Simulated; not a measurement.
# FeSnCu2S4, a composed functional: a self-consistent calculation at fixed positions

Program: an electronic-structure code (development build), plane waves with its own PAW datasets. The cell is strained, with displaced atoms. It was generated, and needn't be a real material.

## Input

Lengths are in Å, energies in eV and positions fractional. Keys for the starting density, mixing and convergence are left out.

```yaml
crystal:
  lattice:
    - [0.016199, 5.447836, -0.041294]
    - [5.405826, 0.016199, -0.118507]
    - [2.827403, 2.772574, -5.430706]
  atoms:
    - { symbol: Fe, position: [0.969553, 0.010141, 0.009035] }
    - { symbol: Sn, position: [0.567909, 0.476397, 0.045932] }
    - { symbol: Cu, position: [0.208499, 0.796199, 0.480987] }
    - { symbol: Cu, position: [0.739812, 0.207439, 0.486525] }
    - { symbol: S, position: [0.365946, 0.37832, 0.714206] }
    - { symbol: S, position: [0.582597, 0.09597, 0.294003] }
    - { symbol: S, position: [0.874146, 0.902665, 0.675841] }
    - { symbol: S, position: [0.091284, 0.600387, 0.243639] }
kpoints:
  mp_grid: { grid: [4, 4, 4], shift: [0.0, 0.0, 0.0] }
magnetization:
  spin_polarized: false
scf:
  occupations: { method: tetrahedron }
  lower_state_search: "off"
hamiltonian:
  pseudopotentials: { kind: paw }
  xc:
    exchange: { pbe: { weight: 1.0, kappa: 0.503, mu: 0.1091 } }
    correlation: lyp
basis:
  ecutwfc: 420
```

## Result

- Free energy: -27023.0366 eV per cell, -3377.8796 eV per atom (its zero depends on the PAW datasets)
- Valence electrons: 92
- k-points at the start of the run: 36
- Spin: not polarised

Electrons near each atom are the smooth valence density's integral over a sphere (radii in Å: Fe 1.40, Sn 1.40, Cu 1.40, S 1.32). The spheres may overlap, only waves up to 11 Å⁻¹ are summed, and the values aren't ionic charges.

| Atom | Electrons |
|---|---|
| Fe 1 | 15.38 |
| Sn 2 | 12.61 |
| Cu 3 | 19.06 |
| Cu 4 | 19.34 |
| S 5 | 5.21 |
| S 6 | 6.03 |
| S 7 | 5.89 |
| S 8 | 5.30 |

Long-wave Fourier components of the smooth valence density, as the integral over the cell of the density times exp(-iG·r), in electrons:

| h k l | d, Å | Re | Im |
|---|---|---|---|
| 0 0 1 | 5.346 | -13.5 | -7.86 |
| 0 1 1 | 4.909 | -6.90 | -0.41 |
| 1 0 1 | 4.883 | 2.28 | 6.43 |
| 1 0 0 | 4.825 | 6.99 | 7.19 |
| 0 1 0 | 4.739 | 12.8 | -2.98 |
| 1 1 1 | 3.846 | -9.60 | -12.1 |
| 1 -1 0 | 3.825 | -8.74 | -6.73 |
| 1 1 2 | 3.186 | 49.2 | -6.05 |
| 1 -1 -1 | 3.141 | 46.7 | -7.71 |
| 1 -1 1 | 3.081 | 40.6 | 13.6 |
| 1 1 0 | 3.062 | 46.1 | 13.9 |
| 0 1 2 | 3.037 | 12.8 | 3.63 |
| 1 0 2 | 3.003 | 10.8 | 7.89 |
| 1 0 -1 | 2.962 | 0.84 | 2.96 |

This state isn't known to be the ground state. Spin polarisation was switched off, and a magnetic state may lie much lower.
